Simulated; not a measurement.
# RuLu, revPBE with spin-orbit coupling: a self-consistent calculation at fixed positions

Program: an electronic-structure code (development build), plane waves with its own PAW datasets. The cell is a known structure type with other elements put in, at an estimated volume. It was generated, and needn't be a real material.

## Input

Lengths are in Å, energies in eV and positions fractional. Keys for the starting density, mixing and convergence are left out.

```yaml
crystal:
  lattice:
    - [3.46620492, 0.0, 0.0]
    - [0.0, 3.46620492, 0.0]
    - [0.0, 0.0, 3.46620492]
  atoms:
    - { symbol: Ru, position: [0.0, 0.0, 0.0], spin: 2, spin_axis: [1.0, 0.0, 0.0] }
    - { symbol: Lu, position: [0.5, 0.5, 0.5] }
kpoints:
  mp_grid: { grid: [5, 5, 5], shift: [0.0, 0.0, 0.0] }
magnetization:
  noncollinear: true
  spin_orbit: true
scf:
  occupations: { method: gaussian, width: 0.0738 }
hamiltonian:
  pseudopotentials: { kind: paw_fr }
  xc: revpbe
basis:
  ecutwfc: 420
```

## Result

- Free energy: -20644.2718 eV per cell, -10322.1359 eV per atom (its zero depends on the PAW datasets)
- Energy extrapolated to zero smearing: -20644.2678 eV per cell
- Valence electrons: 41
- k-points at the start of the run: 18
- Spin: spinor wavefunctions
- Total spin moment of the cell: about (0.4, 0.0, 0.0) μB

Electrons near each atom are the smooth valence density's integral over a sphere (radii in Å: Ru 1.40, Lu 1.40). The spheres may overlap, only waves up to 11 Å⁻¹ are summed, and the values aren't ionic charges. The spin moments are the program's own, under a smooth weight round each atom that overlaps its neighbours', so an atom can show some of a neighbour's spin and they needn't add up to the total.

| Atom | Electrons | Spin moment (x, y, z), μB |
|---|---|---|
| Ru 1 | 14.96 | 0.31, 0.00, 0.00 |
| Lu 2 | 22.95 | 0.00, 0.00, 0.00 |

Long-wave Fourier components of the smooth valence density, as its integral over the cell times exp(-iG·r), in electrons:

| h k l | d, Å | Re | Im |
|---|---|---|---|
| 0 0 1 | 3.466 | -7.67 | 0.00 |
| 0 1 0 | 3.466 | -7.67 | 0.00 |
| 1 0 0 | 3.466 | -7.67 | 0.00 |
| 0 1 1 | 2.451 | 22.8 | 0.00 |
| 0 1 -1 | 2.451 | 22.8 | 0.00 |
| 1 0 1 | 2.451 | 22.8 | 0.00 |
| 1 0 -1 | 2.451 | 22.8 | 0.00 |
| 1 1 0 | 2.451 | 22.8 | 0.00 |
| 1 -1 0 | 2.451 | 22.8 | 0.00 |
| 1 1 1 | 2.001 | -6.82 | 0.00 |
| 1 1 -1 | 2.001 | -6.82 | 0.00 |
| 1 -1 1 | 2.001 | -6.82 | 0.00 |
| 1 -1 -1 | 2.001 | -6.82 | 0.00 |
| 0 0 2 | 1.733 | 15.0 | 0.00 |

This state isn't known to be the ground state.
